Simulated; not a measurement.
# F3Mo, CAM-B3LYP: a self-consistent calculation at fixed positions

Program: an electronic-structure code (development build), plane waves with its own PAW datasets. The cell is strained, with displaced atoms. It was generated, and needn't be a real material.

## Input

Lengths are in Å, energies in eV and positions fractional. Keys for the starting density, mixing and convergence are left out.

```yaml
crystal:
  lattice:
    - [3.949967, 0.030492, 0.016145]
    - [0.030492, 3.824742, 0.056444]
    - [0.016145, 0.056444, 3.978676]
  atoms:
    - { symbol: F, position: [0.527322, 0.005842, 0.972041] }
    - { symbol: F, position: [0.985702, 0.495098, 0.982648] }
    - { symbol: F, position: [0.025058, 0.972825, 0.463753] }
    - { symbol: Mo, position: [0.008193, 0.984119, 0.000737], spin: 2.0 }
kpoints:
  mp_grid: { grid: [5, 5, 5], shift: [0, 0, 0] }
magnetization:
  spin_polarized: true
scf:
  occupations: { method: fermi_dirac }
hamiltonian:
  pseudopotentials: { kind: paw }
  xc: cam_b3lyp
basis:
  ecutwfc: 420
```

## Result

- Free energy: -7403.8223 eV per cell, -1850.9556 eV per atom (its zero depends on the PAW datasets)
- Energy extrapolated to zero smearing: -7403.8223 eV per cell
- Valence electrons: 35
- k-points at the start of the run: 63
- Spin: collinear
- Total spin moment of the cell: about 3.0 μB

Electrons near each atom are the smooth valence density's integral over a sphere (radii in Å: F 0.96, Mo 1.40). The spheres may overlap, only waves up to 11 Å⁻¹ are summed, and the values aren't ionic charges. The spin moments are the program's own, from other spheres that don't overlap.

| Atom | Electrons | Spin moment, μB |
|---|---|---|
| F 1 | 6.85 | 0.09 |
| F 2 | 6.90 | 0.10 |
| F 3 | 6.86 | 0.09 |
| Mo 4 | 13.43 | 1.44 |

Long-wave Fourier components of the smooth valence density, as the integral over the cell of the density times exp(-iG·r), in electrons:

| h k l | d, Å | Re | Im |
|---|---|---|---|
| 0 0 1 | 3.977 | 15.7 | 0.32 |
| 1 0 0 | 3.950 | 15.6 | 0.15 |
| 0 1 0 | 3.823 | 15.2 | 1.54 |
| 1 0 1 | 2.813 | 1.76 | 0.24 |
| 0 1 1 | 2.797 | 2.21 | -1.40 |
| 1 0 -1 | 2.792 | 2.52 | 3.38 |
| 1 1 0 | 2.768 | 1.92 | 0.87 |
| 1 -1 0 | 2.726 | 1.41 | -2.34 |
| 0 1 -1 | 2.717 | 1.57 | 0.34 |
| 1 1 1 | 2.301 | -7.88 | -1.75 |
| 1 -1 -1 | 2.265 | -7.23 | 3.21 |
| 1 1 -1 | 2.245 | -7.63 | 2.90 |
| 1 -1 1 | 2.233 | -8.00 | -1.33 |
| 0 0 2 | 1.989 | 15.7 | 3.99 |

This state isn't known to be the ground state.
